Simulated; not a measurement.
# Mn3ZnN, a composed functional: a self-consistent calculation at fixed positions

Program: an electronic-structure code (development build), plane waves with its own PAW datasets. The cell is strained, with displaced atoms. It was generated, and needn't be a real material.

## Input

Lengths are in Å, energies in eV and positions fractional. Keys for the starting density, mixing and convergence are left out.

```yaml
crystal:
  lattice:
    - [3.901897, -0.010258, 0.039702]
    - [-0.010258, 4.010794, 0.024975]
    - [0.039702, 0.024975, 3.902536]
  atoms:
    - { symbol: Mn, position: [0.979539, 0.515861, 0.465661], spin: 4.5 }
    - { symbol: Mn, position: [0.50946, 0.022807, 0.505611], spin: 4.5 }
    - { symbol: Mn, position: [0.499921, 0.520246, 0.985237], spin: 4.5 }
    - { symbol: Zn, position: [0.042079, 0.026183, 0.973787], spin: 0.0 }
    - { symbol: "N", position: [0.510355, 0.534851, 0.550893], spin: 0.0 }
kpoints:
  mp_grid: { grid: [5, 5, 5], shift: [0, 0, 0] }
magnetization:
  spin_polarized: true
scf:
  occupations: { method: fermi_dirac }
hamiltonian:
  pseudopotentials: { kind: paw }
  xc:
    exchange: pbe
    correlation: pbe
    exx: { coeff: 0.354, omega: 0.32 }
basis:
  ecutwfc: 420
```

## Result

- Free energy: -15396.5367 eV per cell, -3079.3073 eV per atom (its zero depends on the PAW datasets)
- Energy extrapolated to zero smearing: -15396.5144 eV per cell
- Valence electrons: 62
- k-points at the start of the run: 63
- Spin: collinear
- Total spin moment of the cell: about 3.5 μB

Electrons near each atom are the smooth valence density's integral over a sphere (radii in Å: Mn 1.40, Zn 1.40, N 1.02). The spheres may overlap, only waves up to 11 Å⁻¹ are summed, and the values aren't ionic charges. The spin moments are the program's own, from other spheres that don't overlap.

| Atom | Electrons | Spin moment, μB |
|---|---|---|
| Mn 1 | 14.77 | -3.43 |
| Mn 2 | 14.66 | 3.57 |
| Mn 3 | 15.15 | 3.04 |
| Zn 4 | 11.48 | -0.08 |
| N 5 | 5.36 | -0.06 |

Long-wave Fourier components of the smooth valence density, as its integral over the cell times exp(-iG·r), in electrons:

| h k l | d, Å | Re | Im |
|---|---|---|---|
| 0 1 0 | 4.011 | -6.27 | 0.28 |
| 0 0 1 | 3.902 | -5.87 | 1.84 |
| 1 0 0 | 3.901 | -6.57 | -0.03 |
| 0 1 1 | 2.814 | 1.07 | 1.56 |
| 1 -1 0 | 2.804 | 1.60 | -2.13 |
| 1 1 0 | 2.789 | 0.71 | -3.86 |
| 1 0 1 | 2.787 | 1.75 | -7.30 |
| 0 1 -1 | 2.779 | 0.79 | -2.11 |
| 1 0 -1 | 2.731 | 0.65 | -0.99 |
| 1 1 1 | 2.295 | 29.8 | -0.56 |
| 1 -1 1 | 2.283 | 28.9 | 6.83 |
| 1 -1 -1 | 2.271 | 29.8 | -1.64 |
| 1 1 -1 | 2.244 | 27.9 | -8.78 |
| 0 2 0 | 2.005 | 30.0 | -8.54 |

This state isn't known to be the ground state.
